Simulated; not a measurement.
# LuAl8Fe4, PBE +U: a self-consistent calculation at fixed positions

Program: an electronic-structure code (development build), plane waves with its own PAW datasets. The cell is strained, with displaced atoms. It was generated, and needn't be a real material.

## Input

Lengths are in Å, energies in eV and positions fractional. Keys for the starting density, mixing and convergence are left out.

```yaml
crystal:
  lattice:
    - [0.14402, -0.068013, 5.017176]
    - [4.496611, -4.375171, 2.691982]
    - [4.211629, 4.23421, -2.442847]
  atoms:
    - { symbol: Lu, position: [0.999143, 0.00614, 0.013313] }
    - { symbol: Al, position: [0.505836, 0.789871, 0.796108] }
    - { symbol: Al, position: [0.281572, 0.215326, 0.773184] }
    - { symbol: Al, position: [0.472284, 0.230421, 0.210623] }
    - { symbol: Al, position: [0.713344, 0.772967, 0.224683] }
    - { symbol: Al, position: [0.996296, 0.343847, 0.335087] }
    - { symbol: Al, position: [0.331511, 0.66795, 0.331562] }
    - { symbol: Al, position: [0.983551, 0.686749, 0.657443] }
    - { symbol: Al, position: [0.668221, 0.351426, 0.666661] }
    - { symbol: Fe, position: [0.480949, 0.007349, 0.50854], spin: 4.0 }
    - { symbol: Fe, position: [0.503207, 0.49058, 0.008212], spin: 4.0 }
    - { symbol: Fe, position: [0.995306, 0.001741, 0.499736], spin: 4.0 }
    - { symbol: Fe, position: [0.020463, 0.497126, 0.014846], spin: 4.0 }
kpoints:
  mp_grid: { grid: [4, 3, 3], shift: [0.0, 0.0, 0.0] }
magnetization:
  spin_polarized: true
scf:
  occupations: { method: fermi_dirac, width: 0.047 }
hamiltonian:
  pseudopotentials: { kind: paw }
  xc: pbe
  hubbard:
    projectors: all-electron-ortho-atomic
    sites: [{ species: Fe, l: d, u: 5.67, j: 0.93 }]
basis:
  ecutwfc: 420
```

## Result

- Free energy: -36946.5051 eV per cell, -2842.0389 eV per atom (its zero depends on the PAW datasets)
- Energy extrapolated to zero smearing: -36946.4909 eV per cell
- Valence electrons: 113
- k-points at the start of the run: 19
- Spin: collinear
- Total spin moment of the cell: about 9.7 μB

Electrons near each atom are the smooth valence density's integral over a sphere (radii in Å: Lu 1.40, Al 1.40, Fe 1.40). The spheres may overlap, only waves up to 11 Å⁻¹ are summed, and the values aren't ionic charges. The spin moments are the program's own, from other spheres that don't overlap.

| Atom | Electrons | Spin moment, μB |
|---|---|---|
| Lu 1 | 23.03 | -0.06 |
| Al 2 | 2.51 | -0.04 |
| Al 3 | 2.58 | -0.03 |
| Al 4 | 2.62 | -0.04 |
| Al 5 | 2.54 | -0.04 |
| Al 6 | 2.43 | -0.04 |
| Al 7 | 2.41 | -0.04 |
| Al 8 | 2.34 | -0.04 |
| Al 9 | 2.28 | -0.03 |
| Fe 10 | 16.03 | 2.41 |
| Fe 11 | 15.97 | 2.48 |
| Fe 12 | 15.93 | 2.50 |
| Fe 13 | 16.08 | 2.38 |

Long-wave Fourier components of the smooth valence density, as its integral over the cell times exp(-iG·r), in electrons:

| h k l | d, Å | Re | Im |
|---|---|---|---|
| 0 1 0 | 6.189 | 19.8 | -2.54 |
| 0 0 1 | 5.997 | 19.7 | -3.32 |
| 1 1 0 | 4.451 | 18.4 | 0.31 |
| 1 1 -1 | 4.370 | 18.4 | 3.85 |
| 0 1 1 | 4.347 | -31.9 | 0.20 |
| 1 0 0 | 4.272 | 18.4 | -2.60 |
| 0 1 -1 | 4.268 | -31.6 | -2.47 |
| 1 0 -1 | 4.238 | 18.2 | 2.72 |
| 1 2 0 | 3.188 | 17.3 | -3.68 |
| 1 2 -1 | 3.143 | 17.7 | -0.36 |
| 1 1 1 | 3.098 | 17.4 | 0.18 |
| 0 2 0 | 3.095 | 60.5 | -0.60 |
| 1 0 1 | 3.022 | 16.4 | -2.73 |
| 1 1 -2 | 3.017 | 16.9 | 1.28 |

This state isn't known to be the ground state.
